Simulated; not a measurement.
# Sr2B4Ir4, a composed functional: a self-consistent calculation at fixed positions

Program: an electronic-structure code (development build), plane waves with its own PAW datasets. The cell is disordered. It was generated, and needn't be a real material.

## Input

Lengths are in Å, energies in eV and positions fractional. Keys for the starting density, mixing and convergence are left out.

```yaml
crystal:
  lattice:
    - [6.395462, -0.113987, -0.308934]
    - [0.744429, 5.307064, 0.454424]
    - [-0.364591, -0.000495, 5.118964]
  atoms:
    - { symbol: Sr, position: [0.161812, 0.158835, 0.271019] }
    - { symbol: Sr, position: [0.699235, 0.402957, 0.730448] }
    - { symbol: B, position: [0.889148, 0.574634, 0.209368] }
    - { symbol: B, position: [0.015171, 0.033839, 0.762082] }
    - { symbol: B, position: [0.544069, 0.207022, 0.1426] }
    - { symbol: B, position: [0.756252, 0.84101, 0.916359] }
    - { symbol: Ir, position: [0.522324, 0.631874, 0.188749] }
    - { symbol: Ir, position: [0.381783, 0.998146, 0.81359] }
    - { symbol: Ir, position: [0.78444, 0.925, 0.419897] }
    - { symbol: Ir, position: [0.11115, 0.607968, 0.874651] }
kpoints:
  mp_grid: { grid: [3, 4, 4], shift: [0.0, 0.5, 0.5] }
magnetization:
  spin_polarized: false
scf:
  occupations: { method: fermi_dirac }
  lower_state_search: "off"
hamiltonian:
  pseudopotentials: { kind: paw }
  xc: { exchange: r2scan, correlation: pbe }
basis:
  ecutwfc: 500
```

## Result

- Free energy: -55516.7028 eV per cell, -5551.6703 eV per atom (its zero depends on the PAW datasets)
- Energy extrapolated to zero smearing: -55516.6059 eV per cell
- Valence electrons: 100
- k-points at the start of the run: 24
- Spin: not polarised

Electrons near each atom are the smooth valence density's integral over a sphere (radii in Å: Sr 1.40, B 1.15, Ir 1.40). The spheres may overlap, only waves up to 11 Å⁻¹ are summed, and the values aren't ionic charges.

| Atom | Electrons |
|---|---|
| Sr 1 | 8.21 |
| Sr 2 | 8.25 |
| B 3 | 2.58 |
| B 4 | 2.62 |
| B 5 | 2.54 |
| B 6 | 2.51 |
| Ir 7 | 15.95 |
| Ir 8 | 15.93 |
| Ir 9 | 15.94 |
| Ir 10 | 15.76 |

Long-wave Fourier components of the smooth valence density, as its integral over the cell times exp(-iG·r), in electrons:

| h k l | d, Å | Re | Im |
|---|---|---|---|
| 1 0 0 | 6.307 | -7.30 | 2.28 |
| 0 1 0 | 5.320 | 6.13 | 15.6 |
| 0 0 1 | 5.075 | 10.5 | 2.55 |
| 1 1 0 | 4.347 | -7.12 | -2.11 |
| 1 0 -1 | 4.229 | -15.7 | -22.6 |
| 0 1 1 | 3.848 | -10.6 | 7.72 |
| 1 -1 0 | 3.834 | 1.86 | 1.20 |
| 1 0 1 | 3.726 | 5.95 | -11.2 |
| 0 1 -1 | 3.518 | -15.6 | 2.85 |
| 1 1 -1 | 3.328 | 3.04 | -0.76 |
| 1 -1 -1 | 3.294 | -32.4 | 22.0 |
| 1 1 1 | 3.276 | -5.87 | -10.1 |
| 2 0 0 | 3.154 | -1.28 | -5.39 |
| 2 1 0 | 2.877 | -12.0 | 26.2 |

This state isn't known to be the ground state.
